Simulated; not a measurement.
# Hg2Tl4S8, a composed functional: a self-consistent calculation at fixed positions

Program: an electronic-structure code (development build), plane waves with its own PAW datasets. The cell is a known structure type with other elements put in, then strained and with its atoms displaced. It was generated, and needn't be a real material.

## Input

Lengths are in Å, energies in eV and positions fractional. Keys for the starting density, mixing and convergence are left out.

```yaml
crystal:
  lattice:
    - [0.025897, 5.565417, 5.564575]
    - [5.556242, 0.006652, 5.58382]
    - [5.517122, 5.545542, 0.045772]
  atoms:
    - { symbol: Hg, position: [0.020521, 0.004352, 0.986415] }
    - { symbol: Hg, position: [0.246164, 0.260106, 0.245039] }
    - { symbol: Tl, position: [0.613585, 0.630738, 0.617152] }
    - { symbol: Tl, position: [0.136718, 0.625343, 0.628806] }
    - { symbol: Tl, position: [0.607138, 0.63181, 0.126652] }
    - { symbol: Tl, position: [0.611167, 0.135808, 0.641916] }
    - { symbol: S, position: [0.37646, 0.39207, 0.397734] }
    - { symbol: S, position: [0.413598, 0.857562, 0.877706] }
    - { symbol: S, position: [0.388616, 0.382863, 0.843971] }
    - { symbol: S, position: [0.86737, 0.401338, 0.867854] }
    - { symbol: S, position: [0.842412, 0.379584, 0.367369] }
    - { symbol: S, position: [0.870004, 0.862103, 0.864232] }
    - { symbol: S, position: [0.380539, 0.828297, 0.399789] }
    - { symbol: S, position: [0.85834, 0.857931, 0.415182] }
kpoints:
  mp_grid: { grid: [3, 3, 3], shift: [0.0, 0.0, 0.0] }
magnetization:
  spin_polarized: false
scf:
  occupations: { method: fermi_dirac, width: 0.0755 }
  lower_state_search: "off"
hamiltonian:
  pseudopotentials: { kind: paw }
  xc: { exchange: r2scan, correlation: pbe }
basis:
  ecutwfc: 500
```

## Result

- Free energy: -80728.6287 eV per cell, -5766.3306 eV per atom (its zero depends on the PAW datasets)
- Energy extrapolated to zero smearing: -80728.6173 eV per cell
- Valence electrons: 140
- k-points at the start of the run: 14
- Spin: not polarised

Electrons near each atom are the smooth valence density's integral over a sphere (radii in Å: Hg 1.40, Tl 1.40, S 1.32). The spheres may overlap, only waves up to 11 Å⁻¹ are summed, and the values aren't ionic charges.

| Atom | Electrons |
|---|---|
| Hg 1 | 18.48 |
| Hg 2 | 18.44 |
| Tl 3 | 11.22 |
| Tl 4 | 11.29 |
| Tl 5 | 11.28 |
| Tl 6 | 11.24 |
| S 7 | 5.36 |
| S 8 | 5.42 |
| S 9 | 5.43 |
| S 10 | 5.30 |
| S 11 | 5.33 |
| S 12 | 5.31 |
| S 13 | 5.42 |
| S 14 | 5.28 |

Long-wave Fourier components of the smooth valence density, as its integral over the cell times exp(-iG·r), in electrons:

| h k l | d, Å | Re | Im |
|---|---|---|---|
| 1 1 1 | 6.430 | -3.09 | -1.27 |
| 0 1 0 | 6.420 | -2.30 | 0.65 |
| 1 0 0 | 6.390 | -2.62 | -4.38 |
| 0 0 1 | 6.359 | 0.60 | 2.68 |
| 1 0 1 | 5.552 | 1.53 | -1.48 |
| 1 1 0 | 5.551 | 2.01 | -1.87 |
| 0 1 1 | 5.523 | 2.23 | 1.32 |
| 1 2 1 | 3.939 | 30.4 | -1.68 |
| 2 1 1 | 3.935 | 30.4 | -0.71 |
| 1 -1 0 | 3.921 | 30.1 | 2.22 |
| 0 1 -1 | 3.916 | 30.3 | -4.58 |
| 1 1 2 | 3.911 | 30.0 | -2.99 |
| 1 0 -1 | 3.893 | 29.6 | -1.25 |
| 2 2 1 | 3.360 | 20.0 | -27.2 |

This state isn't known to be the ground state.
